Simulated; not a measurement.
# Ba2I2F2, HSE06: a self-consistent calculation at fixed positions

Program: an electronic-structure code (development build), plane waves with its own PAW datasets. The cell is a known structure type with other elements put in, at an estimated volume, with no exact symmetry. It was generated, and needn't be a real material.

## Input

Lengths are in Å, energies in eV and positions fractional. Keys for the starting density, mixing and convergence are left out.

```yaml
crystal:
  lattice:
    - [4.59963222, 0.04054234, -0.03818676]
    - [0.04054234, 4.60365193, -0.02501987]
    - [-0.06532906, -0.04280387, 8.08649793]
  atoms:
    - { symbol: Ba, position: [0.228622, 0.263904, 0.173932] }
    - { symbol: Ba, position: [0.713708, 0.715262, 0.832227] }
    - { symbol: I, position: [0.265705, 0.257028, 0.663412] }
    - { symbol: I, position: [0.7774, 0.788675, 0.344073] }
    - { symbol: F, position: [0.728436, 0.247078, 9.0e-05] }
    - { symbol: F, position: [0.253764, 0.779756, 0.016123] }
kpoints:
  mp_grid: { grid: [2, 2, 1], shift: [0, 0, 0] }
magnetization:
  spin_polarized: false
scf:
  occupations: { method: fermi_dirac, width: 0.024 }
hamiltonian:
  pseudopotentials: { kind: paw }
  xc: hse06
basis:
  ecutwfc: 420
```

## Result

The hybrid ran on the mesh above. Its free energy and density were then corrected to a 4×4×3 mesh, by adding the change that a PBE run showed between the two meshes.

- Free energy: -28572.3451 eV per cell, -4762.0575 eV per atom (its zero depends on the PAW datasets)
- Valence electrons: 68
- k-points at the start of the run: 4
- Spin: not polarised

Electrons near each atom are the smooth valence density's integral over a sphere (radii in Å: Ba 1.40, I 1.40, F 0.96). The spheres may overlap, only waves up to 11 Å⁻¹ are summed, and the values aren't ionic charges.

| Atom | Electrons |
|---|---|
| Ba 1 | 7.34 |
| Ba 2 | 7.34 |
| I 3 | 15.19 |
| I 4 | 15.19 |
| F 5 | 6.74 |
| F 6 | 6.74 |

Long-wave Fourier components of the smooth valence density, as the integral over the cell of the density times exp(-iG·r), in electrons:

| h k l | d, Å | Re | Im |
|---|---|---|---|
| 0 0 1 | 8.085 | 4.66 | -0.47 |
| 0 1 0 | 4.603 | 2.15 | -0.61 |
| 1 0 0 | 4.599 | -0.60 | -0.29 |
| 0 0 2 | 4.043 | -3.97 | -0.55 |
| 1 0 -1 | 4.026 | -13.2 | 4.18 |
| 0 1 -1 | 4.018 | -13.3 | 3.37 |
| 0 1 1 | 3.982 | 11.6 | -3.99 |
| 1 0 1 | 3.970 | 9.51 | -4.78 |
| 1 1 0 | 3.282 | -16.9 | 3.75 |
| 1 -1 0 | 3.225 | 17.7 | -0.55 |
| 1 1 -1 | 3.062 | 15.1 | -3.13 |
| 1 0 -2 | 3.061 | 24.6 | -0.25 |
| 0 1 -2 | 3.053 | 24.1 | -1.04 |
| 0 1 2 | 3.022 | -21.9 | 3.12 |

This state isn't known to be the ground state.
